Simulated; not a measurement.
# W2Cl8S2, PBE: a self-consistent calculation at fixed positions

Program: an electronic-structure code (development build), plane waves with its own PAW datasets. The cell is disordered. It was generated, and needn't be a real material.

## Input

Lengths are in Å, energies in eV and positions fractional. Keys for the starting density, mixing and convergence are left out.

```yaml
crystal:
  lattice:
    - [6.465052, 0.01982, 1.761845]
    - [0.275426, 7.832255, -1.27443]
    - [-0.954419, 0.014893, 6.606563]
  atoms:
    - { symbol: W, position: [0.367565, 0.915644, 0.656987] }
    - { symbol: W, position: [0.629308, 0.874596, 0.118049] }
    - { symbol: Cl, position: [0.888511, 0.8791, 0.557531] }
    - { symbol: Cl, position: [0.973703, 0.170129, 0.850416] }
    - { symbol: Cl, position: [0.095735, 0.005126, 0.174507] }
    - { symbol: Cl, position: [0.381153, 0.22529, 0.371702] }
    - { symbol: S, position: [0.81595, 0.510015, 0.852499] }
    - { symbol: S, position: [0.251379, 0.455387, 0.832745] }
    - { symbol: Cl, position: [0.976772, 0.361851, 0.440936] }
    - { symbol: Cl, position: [0.548445, 0.243752, 0.958587] }
    - { symbol: Cl, position: [0.576988, 0.52963, 0.524748] }
    - { symbol: Cl, position: [0.02133, 0.63663, 0.202238] }
kpoints:
  mp_grid: { grid: [3, 3, 3], shift: [0.5, 0.5, 0.5] }
magnetization:
  spin_polarized: false
scf:
  occupations: { method: fermi_dirac }
  lower_state_search: "off"
hamiltonian:
  pseudopotentials: { kind: paw }
  xc: pbe
basis:
  ecutwfc: 420
```

## Result

- Free energy: -31189.8067 eV per cell, -2599.1506 eV per atom (its zero depends on the PAW datasets)
- Energy extrapolated to zero smearing: -31189.4304 eV per cell
- Valence electrons: 96
- k-points at the start of the run: 14
- Spin: not polarised

Electrons near each atom are the smooth valence density's integral over a sphere (radii in Å: W 1.40, Cl 1.28, S 1.32). The spheres may overlap, only waves up to 11 Å⁻¹ are summed, and the values aren't ionic charges.

| Atom | Electrons |
|---|---|
| W 1 | 11.51 |
| W 2 | 11.53 |
| Cl 3 | 5.98 |
| Cl 4 | 5.96 |
| Cl 5 | 5.97 |
| Cl 6 | 5.97 |
| S 7 | 4.71 |
| S 8 | 4.69 |
| Cl 9 | 5.95 |
| Cl 10 | 5.97 |
| Cl 11 | 5.95 |
| Cl 12 | 5.93 |

Long-wave Fourier components of the smooth valence density, as its integral over the cell times exp(-iG·r), in electrons:

| h k l | d, Å | Re | Im |
|---|---|---|---|
| 0 1 0 | 7.835 | 9.82 | 0.98 |
| 1 0 0 | 6.650 | -1.98 | 1.52 |
| 0 0 1 | 6.537 | 0.05 | 1.89 |
| 0 1 -1 | 5.475 | -0.30 | 1.02 |
| 1 1 0 | 5.106 | -12.1 | -6.72 |
| 1 -1 0 | 5.035 | 0.06 | -1.76 |
| 1 0 1 | 4.978 | 3.51 | 2.40 |
| 0 1 1 | 4.662 | 6.53 | -3.93 |
| 1 -1 1 | 4.434 | -3.65 | 0.47 |
| 1 0 -1 | 4.399 | -3.41 | 9.97 |
| 1 1 -1 | 4.046 | -12.3 | -1.21 |
| 1 1 1 | 4.002 | 7.14 | 15.6 |
| 0 2 0 | 3.917 | 7.00 | 15.3 |
| 1 -1 -1 | 3.655 | -1.31 | 10.0 |

This state isn't known to be the ground state.
